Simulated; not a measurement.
# Ga8Ti4Er2, PBE: a self-consistent calculation at fixed positions

Program: an electronic-structure code (development build), plane waves with its own PAW datasets. The cell is a slab in vacuum. It was generated, and needn't be a real material.

## Input

Lengths are in Å, energies in eV and positions fractional. Keys for the starting density, mixing and convergence are left out.

```yaml
crystal:
  lattice:
    - [5.446262, 0.0, 0.0]
    - [1.753588, 8.477761, 0.0]
    - [0.0, 0.0, 16.908686]
  atoms:
    - { symbol: Ga, position: [0.145756, 0.415176, 0.06316] }
    - { symbol: Ga, position: [0.746267, 0.952545, 0.219414] }
    - { symbol: Ga, position: [0.393532, 0.627003, 0.12289] }
    - { symbol: Ga, position: [0.994946, 0.159434, 0.281605] }
    - { symbol: Ga, position: [0.459796, 0.121094, 0.097507] }
    - { symbol: Ga, position: [0.065322, 0.648506, 0.247614] }
    - { symbol: Ga, position: [0.214628, 0.904436, 0.032461] }
    - { symbol: Ga, position: [0.841987, 0.435623, 0.182684] }
    - { symbol: Ti, position: [0.959776, 0.147535, 0.11667] }
    - { symbol: Ti, position: [0.559454, 0.675401, 0.27487] }
    - { symbol: Ti, position: [0.659507, 0.383723, 0.036579] }
    - { symbol: Ti, position: [0.244009, 0.923037, 0.192766] }
    - { symbol: Er, position: [0.809832, 0.769105, 0.078595] }
    - { symbol: Er, position: [0.405585, 0.297849, 0.234744] }
kpoints:
  mp_grid: { grid: [4, 2, 1], shift: [0.5, 0.0, 0.0] }
magnetization:
  spin_polarized: false
scf:
  occupations: { method: fermi_dirac }
  lower_state_search: "off"
hamiltonian:
  pseudopotentials: { kind: paw }
  xc: pbe
basis:
  ecutwfc: 420
```

## Result

- Free energy: -64433.4292 eV per cell, -4602.3878 eV per atom (its zero depends on the PAW datasets)
- Energy extrapolated to zero smearing: -64432.6665 eV per cell
- Valence electrons: 196
- k-points at the start of the run: 4
- Spin: not polarised

Electrons near each atom are the smooth valence density's integral over a sphere (radii in Å: Ga 1.40, Ti 1.40, Er 1.40). The spheres may overlap, only waves up to 11 Å⁻¹ are summed, and the values aren't ionic charges.

| Atom | Electrons |
|---|---|
| Ga 1 | 12.09 |
| Ga 2 | 12.12 |
| Ga 3 | 12.15 |
| Ga 4 | 11.96 |
| Ga 5 | 12.16 |
| Ga 6 | 12.05 |
| Ga 7 | 11.98 |
| Ga 8 | 12.20 |
| Ti 9 | 10.96 |
| Ti 10 | 10.62 |
| Ti 11 | 10.68 |
| Ti 12 | 10.93 |
| Er 13 | 20.00 |
| Er 14 | 20.01 |

Long-wave Fourier components of the smooth valence density, as its integral over the cell times exp(-iG·r), in electrons:

| h k l | d, Å | Re | Im |
|---|---|---|---|
| 0 0 1 | 16.909 | 93.1 | -138 |
| 0 1 0 | 8.478 | -0.55 | -1.19 |
| 0 0 2 | 8.454 | -35.6 | -88.2 |
| 0 1 1 | 7.579 | -3.55 | 4.43 |
| 0 1 -1 | 7.579 | 4.06 | 3.37 |
| 0 1 2 | 5.986 | 3.26 | 7.28 |
| 0 1 -2 | 5.986 | -2.06 | 9.05 |
| 0 0 3 | 5.636 | -15.2 | -4.41 |
| 1 0 0 | 5.333 | 4.30 | -2.03 |
| 1 0 1 | 5.086 | 0.98 | -2.42 |
| 1 0 -1 | 5.086 | 2.71 | 1.44 |
| 1 1 0 | 4.993 | -1.29 | 1.44 |
| 1 1 1 | 4.789 | 1.20 | 2.14 |
| 1 1 -1 | 4.789 | -6.71 | -1.88 |

This state isn't known to be the ground state.
